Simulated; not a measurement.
# Lu4K4S8, PBE: a self-consistent calculation at fixed positions

Program: an electronic-structure code (development build), plane waves with its own PAW datasets. The cell is strained, with displaced atoms. It was generated, and needn't be a real material.

## Input

Lengths are in Å, energies in eV and positions fractional. Keys for the starting density, mixing and convergence are left out.

```yaml
crystal:
  lattice:
    - [5.788095, 3.329229, 0.007522]
    - [-3.85664, 6.654838, -0.018422]
    - [1.944811, 1.099026, 7.098258]
  atoms:
    - { symbol: Lu, position: [0.994695, 0.255775, 0.507366] }
    - { symbol: Lu, position: [0.992838, 0.759574, 0.510727] }
    - { symbol: Lu, position: [0.505768, 0.003767, 0.50969] }
    - { symbol: Lu, position: [0.491879, 0.488991, 0.502869] }
    - { symbol: K, position: [0.988124, 0.005468, 0.011078] }
    - { symbol: K, position: [0.996164, 0.495131, 0.011708] }
    - { symbol: K, position: [0.518081, 0.246199, 0.97869] }
    - { symbol: K, position: [0.5025, 0.737676, 0.001769] }
    - { symbol: S, position: [0.265692, 0.249327, 0.701221] }
    - { symbol: S, position: [0.253853, 0.740994, 0.702274] }
    - { symbol: S, position: [0.777392, 0.005559, 0.669404] }
    - { symbol: S, position: [0.761419, 0.49251, 0.71161] }
    - { symbol: S, position: [0.231268, 0.998029, 0.293054] }
    - { symbol: S, position: [0.229355, 0.491189, 0.310011] }
    - { symbol: S, position: [0.73356, 0.272324, 0.295282] }
    - { symbol: S, position: [0.739983, 0.735628, 0.279578] }
kpoints:
  mp_grid: { grid: [3, 3, 3], shift: [0.0, 0.0, 0.5] }
magnetization:
  spin_polarized: false
scf:
  occupations: { method: fermi_dirac }
  lower_state_search: "off"
hamiltonian:
  pseudopotentials: { kind: paw }
  xc: pbe
basis:
  ecutwfc: 420
```

## Result

- Free energy: -72325.3745 eV per cell, -4520.3359 eV per atom (its zero depends on the PAW datasets)
- Energy extrapolated to zero smearing: -72325.3745 eV per cell
- Valence electrons: 184
- k-points at the start of the run: 14
- Spin: not polarised

Electrons near each atom are the smooth valence density's integral over a sphere (radii in Å: Lu 1.40, K 1.40, S 1.32). The spheres may overlap, only waves up to 11 Å⁻¹ are summed, and the values aren't ionic charges.

| Atom | Electrons |
|---|---|
| Lu 1 | 23.05 |
| Lu 2 | 22.99 |
| Lu 3 | 22.92 |
| Lu 4 | 23.03 |
| K 5 | 7.89 |
| K 6 | 7.93 |
| K 7 | 7.91 |
| K 8 | 7.89 |
| S 9 | 5.53 |
| S 10 | 5.47 |
| S 11 | 5.65 |
| S 12 | 5.49 |
| S 13 | 5.43 |
| S 14 | 5.50 |
| S 15 | 5.50 |
| S 16 | 5.42 |

Long-wave Fourier components of the smooth valence density, as its integral over the cell times exp(-iG·r), in electrons:

| h k l | d, Å | Re | Im |
|---|---|---|---|
| 0 1 0 | 7.691 | -1.42 | -3.34 |
| 0 0 1 | 7.096 | -73.2 | 3.68 |
| 1 0 0 | 6.367 | 1.09 | 3.09 |
| 1 0 1 | 5.662 | 0.05 | -0.53 |
| 0 1 -1 | 5.228 | -2.17 | 1.17 |
| 0 1 1 | 5.203 | -0.33 | 3.52 |
| 1 -1 0 | 4.909 | 0.77 | -0.62 |
| 1 1 0 | 4.901 | 1.86 | 3.20 |
| 1 -1 1 | 4.571 | -0.20 | -1.61 |
| 1 1 1 | 4.548 | -2.40 | -5.09 |
| 1 0 -1 | 4.157 | -0.73 | 1.24 |
| 0 2 0 | 3.846 | 0.21 | 4.77 |
| 1 1 -1 | 3.660 | 2.33 | -4.88 |
| 1 -1 -1 | 3.655 | -1.55 | 0.95 |

This state isn't known to be the ground state.
